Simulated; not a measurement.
# I2Na2O4H8, r2SCAN: a self-consistent calculation at fixed positions

Program: an electronic-structure code (development build), plane waves with its own PAW datasets. The cell is strained, with displaced atoms. It was generated, and needn't be a real material.

## Input

Lengths are in Å, energies in eV and positions fractional. Keys for the starting density, mixing and convergence are left out.

```yaml
crystal:
  lattice:
    - [5.877533, 0.003684, -0.009308]
    - [-2.92192, 6.330475, 0.004461]
    - [-1.036373, -3.036318, 6.220189]
  atoms:
    - { symbol: I, position: [0.137772, 0.877636, 0.22266] }
    - { symbol: I, position: [0.859879, 0.121059, 0.774036] }
    - { symbol: Na, position: [0.823328, 0.635465, 0.478785] }
    - { symbol: Na, position: [0.17485, 0.356068, 0.516426] }
    - { symbol: O, position: [0.380281, 0.514141, 0.281401] }
    - { symbol: O, position: [0.616888, 0.484596, 0.71021] }
    - { symbol: O, position: [0.225049, 0.721636, 0.715042] }
    - { symbol: O, position: [0.791026, 0.285573, 0.296912] }
    - { symbol: H, position: [0.38748, 0.843509, 0.735466] }
    - { symbol: H, position: [0.618199, 0.15735, 0.272045] }
    - { symbol: H, position: [0.226108, 0.753964, 0.857975] }
    - { symbol: H, position: [0.791509, 0.259322, 0.146378] }
    - { symbol: H, position: [0.27093, 0.376095, 0.150082] }
    - { symbol: H, position: [0.721274, 0.619355, 0.84971] }
    - { symbol: H, position: [0.346379, 0.628092, 0.275962] }
    - { symbol: H, position: [0.65968, 0.366245, 0.716549] }
kpoints:
  mp_grid: { grid: [4, 3, 3], shift: [0.0, 0.5, 0.5] }
magnetization:
  spin_polarized: false
scf:
  occupations: { method: fermi_dirac }
  lower_state_search: "off"
hamiltonian:
  pseudopotentials: { kind: paw }
  xc: r2scan
basis:
  ecutwfc: 500
```

## Result

- Free energy: -20442.9968 eV per cell, -1277.6873 eV per atom (its zero depends on the PAW datasets)
- Energy extrapolated to zero smearing: -20442.9968 eV per cell
- Valence electrons: 84
- k-points at the start of the run: 19
- Spin: not polarised

Electrons near each atom are the smooth valence density's integral over a sphere (radii in Å: I 1.40, Na 1.40, O 0.95, H 0.66). The spheres may overlap, only waves up to 11 Å⁻¹ are summed, and the values aren't ionic charges.

| Atom | Electrons |
|---|---|
| I 1 | 15.16 |
| I 2 | 15.16 |
| Na 3 | 8.36 |
| Na 4 | 8.37 |
| O 5 | 6.10 |
| O 6 | 6.02 |
| O 7 | 6.09 |
| O 8 | 6.00 |
| H 9 | 1.18 |
| H 10 | 1.04 |
| H 11 | 1.10 |
| H 12 | 0.95 |
| H 13 | 1.09 |
| H 14 | 1.04 |
| H 15 | 1.22 |
| H 16 | 1.04 |

Long-wave Fourier components of the smooth valence density, as its integral over the cell times exp(-iG·r), in electrons:

| h k l | d, Å | Re | Im |
|---|---|---|---|
| 0 0 1 | 6.218 | -15.4 | -0.15 |
| 0 1 0 | 5.690 | -4.09 | -0.21 |
| 0 1 -1 | 5.595 | 6.61 | 0.34 |
| 1 -1 0 | 5.317 | -1.27 | 0.28 |
| 1 0 0 | 5.027 | 17.3 | -0.02 |
| 1 0 -1 | 4.772 | 13.6 | 0.00 |
| 1 -1 1 | 4.153 | -22.3 | -0.29 |
| 1 -1 -1 | 3.938 | 11.8 | 0.29 |
| 0 1 1 | 3.502 | 20.8 | 1.42 |
| 0 1 -2 | 3.435 | -18.3 | -0.32 |
| 1 1 -1 | 3.428 | 12.3 | 0.20 |
| 1 0 1 | 3.391 | -15.4 | -1.41 |
| 1 -2 1 | 3.320 | -22.6 | -0.32 |
| 1 -2 0 | 3.280 | -34.0 | 0.59 |

This state isn't known to be the ground state.
